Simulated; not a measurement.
# Ge2O6La2, PBE: a self-consistent calculation at fixed positions

Program: an electronic-structure code (development build), plane waves with its own PAW datasets. The cell is a known structure type with other elements put in, at an estimated volume. It was generated, and needn't be a real material.

## Input

Lengths are in Å, energies in eV and positions fractional. Keys for the starting density, mixing and convergence are left out.

```yaml
crystal:
  lattice:
    - [2.754154, 1.590114, 4.449657]
    - [-2.754154, 1.590114, 4.449657]
    - [0.0, -3.180219, 4.449657]
  atoms:
    - { symbol: Ge, position: [0.0, 0.0, 0.0] }
    - { symbol: Ge, position: [0.5, 0.5, 0.5] }
    - { symbol: O, position: [0.8048, 0.6952, 0.25] }
    - { symbol: O, position: [0.25, 0.8048, 0.6952] }
    - { symbol: O, position: [0.6952, 0.25, 0.8048] }
    - { symbol: O, position: [0.1952, 0.3048, 0.75] }
    - { symbol: O, position: [0.75, 0.1952, 0.3048] }
    - { symbol: O, position: [0.3048, 0.75, 0.1952] }
    - { symbol: La, position: [0.25, 0.25, 0.25] }
    - { symbol: La, position: [0.75, 0.75, 0.75] }
kpoints:
  mp_grid: { grid: [4, 4, 4], shift: [0.5, 0.5, 0.5] }
magnetization:
  spin_polarized: false
scf:
  occupations: { method: methfessel_paxton, width: 0.1807 }
  lower_state_search: "off"
hamiltonian:
  pseudopotentials: { kind: paw }
  xc: pbe
basis:
  ecutwfc: 420
```

## Result

- Free energy: -24501.3394 eV per cell, -2450.1339 eV per atom (its zero depends on the PAW datasets)
- Energy extrapolated to zero smearing: -24501.3433 eV per cell
- Valence electrons: 86
- k-points at the start of the run: 10
- Spin: not polarised

Electrons near each atom are the smooth valence density's integral over a sphere (radii in Å: Ge 1.40, O 0.95, La 1.40). The spheres may overlap, only waves up to 11 Å⁻¹ are summed, and the values aren't ionic charges.

| Atom | Electrons |
|---|---|
| Ge 1 | 14.09 |
| Ge 2 | 14.09 |
| O 3 | 5.76 |
| O 4 | 5.76 |
| O 5 | 5.76 |
| O 6 | 5.76 |
| O 7 | 5.76 |
| O 8 | 5.76 |
| La 9 | 8.21 |
| La 10 | 8.21 |

Long-wave Fourier components of the smooth valence density, as its integral over the cell times exp(-iG·r), in electrons:

| h k l | d, Å | Re | Im |
|---|---|---|---|
| 1 1 0 | 3.881 | 19.1 | 0.00 |
| 0 1 1 | 3.881 | 19.1 | 0.00 |
| 1 0 1 | 3.881 | 19.1 | 0.00 |
| 0 1 -1 | 2.754 | 15.7 | 0.00 |
| 1 0 -1 | 2.754 | 15.7 | 0.00 |
| 1 -1 0 | 2.754 | 15.7 | 0.00 |
| 1 2 1 | 2.735 | 17.5 | 0.00 |
| 2 1 1 | 2.735 | 17.5 | 0.00 |
| 1 1 2 | 2.735 | 17.5 | 0.00 |
| 1 2 0 | 2.342 | 9.71 | 0.00 |
| 2 1 0 | 2.342 | -9.71 | 0.00 |
| 0 2 1 | 2.342 | -9.71 | 0.00 |
| 2 0 1 | 2.342 | 9.71 | 0.00 |
| 0 1 2 | 2.342 | 9.71 | 0.00 |

This state isn't known to be the ground state.
